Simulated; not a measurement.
# Ga2Tm, a composed functional: a self-consistent calculation at fixed positions

Program: an electronic-structure code (development build), plane waves with its own PAW datasets. The cell is a known structure type with other elements put in, at an estimated volume. It was generated, and needn't be a real material.

## Input

Lengths are in Å, energies in eV and positions fractional. Keys for the starting density, mixing and convergence are left out.

```yaml
crystal:
  lattice:
    - [1.937049, 3.355063, 0.0]
    - [-1.937049, 3.355063, 0.0]
    - [0.0, 0.0, 4.456885]
  atoms:
    - { symbol: Ga, position: [0.3333, 0.3334, 0.5] }
    - { symbol: Ga, position: [0.6666, 0.6667, 0.5] }
    - { symbol: Tm, position: [0.0, 0.0, 0.0], spin: 2.0 }
kpoints:
  mp_grid: { grid: [3, 3, 2], shift: [0, 0, 0] }
magnetization:
  spin_polarized: true
scf:
  occupations: { method: fermi_dirac }
hamiltonian:
  pseudopotentials: { kind: paw }
  xc: { exchange: pbe, correlation: pbe, exx: { coeff: 0.104 } }
basis:
  ecutwfc: 420
```

## Result

The hybrid ran on the mesh above. Its free energy and density were then corrected to a 5×5×4 mesh, by adding the change that a PBE run showed between the two meshes.

- Free energy: -20477.4302 eV per cell, -6825.8101 eV per atom (its zero depends on the PAW datasets)
- Valence electrons: 49
- Spin: collinear
- Total spin moment of the cell: about 2.3 μB

Electrons near each atom are the smooth valence density's integral over a sphere (radii in Å: Ga 1.40, Tm 1.40). The spheres may overlap, only waves up to 11 Å⁻¹ are summed, and the values aren't ionic charges. The spin moments are the program's own, from other spheres that don't overlap.

| Atom | Electrons | Spin moment, μB |
|---|---|---|
| Ga 1 | 12.63 | 0.02 |
| Ga 2 | 12.63 | 0.02 |
| Tm 3 | 20.78 | 1.84 |

Long-wave Fourier components of the smooth valence density, as the integral over the cell of the density times exp(-iG·r), in electrons:

| h k l | d, Å | Re | Im |
|---|---|---|---|
| 0 0 1 | 4.457 | -2.89 | 0.00 |
| 0 1 0 | 3.355 | 6.93 | 0.00 |
| 1 0 0 | 3.355 | 6.93 | 0.00 |
| 1 1 0 | 3.355 | 6.94 | 0.00 |
| 0 1 1 | 2.680 | 23.1 | 0.00 |
| 0 1 -1 | 2.680 | 23.1 | 0.00 |
| 1 0 1 | 2.680 | 23.1 | 0.00 |
| 1 0 -1 | 2.680 | 23.1 | 0.00 |
| 1 1 1 | 2.680 | 23.1 | 0.00 |
| 1 1 -1 | 2.680 | 23.1 | 0.00 |
| 0 0 2 | 2.228 | 27.7 | 0.00 |
| 1 -1 0 | 1.937 | 24.6 | 0.01 |
| 1 2 0 | 1.937 | 24.6 | 0.00 |
| 2 1 0 | 1.937 | 24.6 | 0.00 |

This state isn't known to be the ground state. The atoms' spin moments are those before the correction to the finer mesh. A hybrid can settle in a wrong state on a partly filled d or f shell, so these values are doubtful.
